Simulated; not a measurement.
# OsH, PBE: a self-consistent calculation at fixed positions

Program: an electronic-structure code (development build), plane waves with its own PAW datasets. The cell is a known structure type with other elements put in, then strained and with its atoms displaced. It was generated, and needn't be a real material.

## Input

Lengths are in Å, energies in eV and positions fractional. Keys for the starting density, mixing and convergence are left out.

```yaml
crystal:
  lattice:
    - [-0.126824, 2.212072, 2.24668]
    - [2.125009, 0.03176, 2.088097]
    - [2.112249, 2.040729, 0.04452]
  atoms:
    - { symbol: Os, position: [0.975108, 0.021997, 0.992602] }
    - { symbol: H, position: [0.482424, 0.513088, 0.506099] }
kpoints:
  mp_grid: { grid: [7, 7, 7], shift: [0.5, 0.0, 0.0] }
magnetization:
  spin_polarized: false
scf:
  occupations: { method: fermi_dirac }
  lower_state_search: "off"
hamiltonian:
  pseudopotentials: { kind: paw }
  xc: pbe
basis:
  ecutwfc: 420
```

## Result

- Free energy: -11398.9474 eV per cell, -5699.4737 eV per atom (its zero depends on the PAW datasets)
- Energy extrapolated to zero smearing: -11398.9242 eV per cell
- Valence electrons: 17
- k-points at the start of the run: 172
- Spin: not polarised

Electrons near each atom are the smooth valence density's integral over a sphere (radii in Å: Os 1.40, H 0.66). The spheres may overlap, only waves up to 11 Å⁻¹ are summed, and the values aren't ionic charges.

| Atom | Electrons |
|---|---|
| Os 1 | 14.62 |
| H 2 | 0.60 |

Long-wave Fourier components of the smooth valence density, as its integral over the cell times exp(-iG·r), in electrons:

| h k l | d, Å | Re | Im |
|---|---|---|---|
| 1 0 0 | 2.654 | 7.24 | 1.17 |
| 1 1 1 | 2.456 | 6.58 | 0.47 |
| 0 1 0 | 2.404 | 6.32 | -0.91 |
| 0 0 1 | 2.383 | 6.29 | 0.34 |
| 0 1 1 | 2.177 | 6.29 | -0.59 |
| 1 1 0 | 2.136 | 6.11 | 0.12 |
| 1 0 1 | 2.100 | 5.81 | 1.14 |
| 2 1 1 | 1.572 | 3.13 | 0.67 |
| 1 0 -1 | 1.562 | 3.13 | 0.36 |
| 1 -1 0 | 1.560 | 3.01 | 0.89 |
| 1 2 1 | 1.489 | 2.73 | -0.20 |
| 1 1 2 | 1.467 | 2.60 | 0.26 |
| 0 1 -1 | 1.433 | 2.39 | -0.42 |
| 1 -1 -1 | 1.360 | 1.70 | 0.44 |

This state isn't known to be the ground state.
